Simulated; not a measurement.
# BrAg, PBE: a self-consistent calculation at fixed positions

Program: an electronic-structure code (development build), plane waves with its own PAW datasets. The cell is a known structure type with other elements put in, then strained and with its atoms displaced. It was generated, and needn't be a real material.

## Input

Lengths are in Å, energies in eV and positions fractional. Keys for the starting density, mixing and convergence are left out.

```yaml
crystal:
  lattice:
    - [0.00415, 2.825713, 2.832218]
    - [2.805566, 0.026482, 2.809887]
    - [2.819236, 2.817052, 0.012812]
  atoms:
    - { symbol: Br, position: [0.06396, 0.045469, 0.896225] }
    - { symbol: Ag, position: [0.512846, 0.445312, 0.452981] }
kpoints:
  mp_grid: { grid: [6, 6, 6], shift: [0.0, 0.0, 0.0] }
magnetization:
  spin_polarized: false
scf:
  occupations: { method: fermi_dirac }
  lower_state_search: "off"
hamiltonian:
  pseudopotentials: { kind: paw }
  xc: pbe
basis:
  ecutwfc: 420
```

## Result

- Free energy: -10373.9992 eV per cell, -5186.9996 eV per atom (its zero depends on the PAW datasets)
- Energy extrapolated to zero smearing: -10373.9989 eV per cell
- Valence electrons: 26
- k-points at the start of the run: 112
- Spin: not polarised

Electrons near each atom are the smooth valence density's integral over a sphere (radii in Å: Br 1.40, Ag 1.40). The spheres may overlap, only waves up to 11 Å⁻¹ are summed, and the values aren't ionic charges.

| Atom | Electrons |
|---|---|
| Br 1 | 6.22 |
| Ag 2 | 18.05 |

Long-wave Fourier components of the smooth valence density, as its integral over the cell times exp(-iG·r), in electrons:

| h k l | d, Å | Re | Im |
|---|---|---|---|
| 1 1 1 | 3.263 | -8.05 | -7.23 |
| 1 0 0 | 3.256 | -10.3 | -0.22 |
| 0 0 1 | 3.243 | -10.2 | -1.89 |
| 0 1 0 | 3.222 | -9.41 | -5.40 |
| 1 1 0 | 2.814 | 13.6 | 1.59 |
| 0 1 1 | 2.810 | 12.0 | 8.09 |
| 1 0 1 | 2.808 | 14.2 | 3.18 |
| 2 1 1 | 2.000 | 8.19 | 3.57 |
| 1 1 2 | 1.993 | 6.12 | 6.75 |
| 1 0 -1 | 1.992 | 8.19 | -3.72 |
| 1 2 1 | 1.985 | 5.87 | 6.34 |
| 1 -1 0 | 1.980 | 8.29 | -3.51 |
| 0 1 -1 | 1.976 | 8.71 | -0.16 |
| 2 1 0 | 1.703 | -6.38 | -1.33 |

This state isn't known to be the ground state.
